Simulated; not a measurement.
# O10La3Re2, a composed functional: a self-consistent calculation at fixed positions

Program: an electronic-structure code (development build), plane waves with its own PAW datasets. The cell is strained, with displaced atoms. It was generated, and needn't be a real material.

## Input

Lengths are in Å, energies in eV and positions fractional. Keys for the starting density, mixing and convergence are left out.

```yaml
crystal:
  lattice:
    - [3.713415, 3.706216, -0.031446]
    - [4.034343, -4.028572, -0.11216]
    - [3.113862, -0.190626, -6.478452]
  atoms:
    - { symbol: O, position: [0.683563, 0.673654, 0.512337] }
    - { symbol: O, position: [0.309369, 0.308997, 0.48785] }
    - { symbol: O, position: [0.88643, 0.922392, 0.716538] }
    - { symbol: O, position: [0.109483, 0.074268, 0.287405] }
    - { symbol: La, position: [0.296565, 0.723533, 0.498305] }
    - { symbol: La, position: [0.735093, 0.24656, 0.497857] }
    - { symbol: O, position: [0.411428, 0.868403, 0.789532] }
    - { symbol: O, position: [0.111994, 0.568814, 0.218548] }
    - { symbol: O, position: [0.604832, 0.140379, 0.186155] }
    - { symbol: O, position: [0.867457, 0.372968, 0.794852] }
    - { symbol: La, position: [0.975987, 0.979972, 0.025957] }
    - { symbol: Re, position: [0.62029, 0.622999, 0.819633] }
    - { symbol: Re, position: [0.350394, 0.369216, 0.170224] }
    - { symbol: O, position: [0.661218, 0.655405, 0.078176] }
    - { symbol: O, position: [0.345841, 0.355208, 0.912487] }
kpoints:
  mp_grid: { grid: [4, 4, 3], shift: [0.5, 0.0, 0.5] }
magnetization:
  spin_polarized: false
scf:
  occupations: { method: fermi_dirac, width: 0.0113 }
  lower_state_search: "off"
hamiltonian:
  pseudopotentials: { kind: paw }
  xc: { exchange: r2scan, correlation: pbe }
basis:
  ecutwfc: 500
```

## Result

- Free energy: -46249.9661 eV per cell, -3083.3311 eV per atom (its zero depends on the PAW datasets)
- Energy extrapolated to zero smearing: -46249.9649 eV per cell
- Valence electrons: 123
- k-points at the start of the run: 24
- Spin: not polarised

Electrons near each atom are the smooth valence density's integral over a sphere (radii in Å: O 0.95, La 1.40, Re 1.40). The spheres may overlap, only waves up to 11 Å⁻¹ are summed, and the values aren't ionic charges.

| Atom | Electrons |
|---|---|
| O 1 | 5.84 |
| O 2 | 5.76 |
| O 3 | 5.80 |
| O 4 | 5.86 |
| La 5 | 8.35 |
| La 6 | 8.27 |
| O 7 | 5.86 |
| O 8 | 5.92 |
| O 9 | 5.84 |
| O 10 | 5.73 |
| La 11 | 8.21 |
| Re 12 | 14.94 |
| Re 13 | 15.21 |
| O 14 | 5.78 |
| O 15 | 5.90 |

Long-wave Fourier components of the smooth valence density, as the integral over the cell of the density times exp(-iG·r), in electrons:

| h k l | d, Å | Re | Im |
|---|---|---|---|
| 0 0 1 | 6.419 | 5.15 | -0.64 |
| 0 1 0 | 5.324 | -12.9 | -1.43 |
| 0 1 1 | 5.090 | -19.9 | -0.86 |
| 1 0 0 | 4.986 | -13.7 | 1.16 |
| 1 0 1 | 4.712 | -20.3 | -2.75 |
| 1 -1 0 | 3.857 | 25.3 | 4.84 |
| 1 1 1 | 3.845 | 19.1 | 5.58 |
| 0 1 -1 | 3.525 | 11.6 | -0.20 |
| 1 1 0 | 3.455 | 4.34 | 0.54 |
| 1 0 -1 | 3.451 | 13.9 | 4.23 |
| 1 -1 -1 | 3.333 | 15.2 | -0.19 |
| 0 1 2 | 3.325 | -3.57 | -1.49 |
| 1 -1 1 | 3.279 | 10.2 | -0.83 |
| 0 0 2 | 3.209 | -6.73 | -1.86 |

This state isn't known to be the ground state.
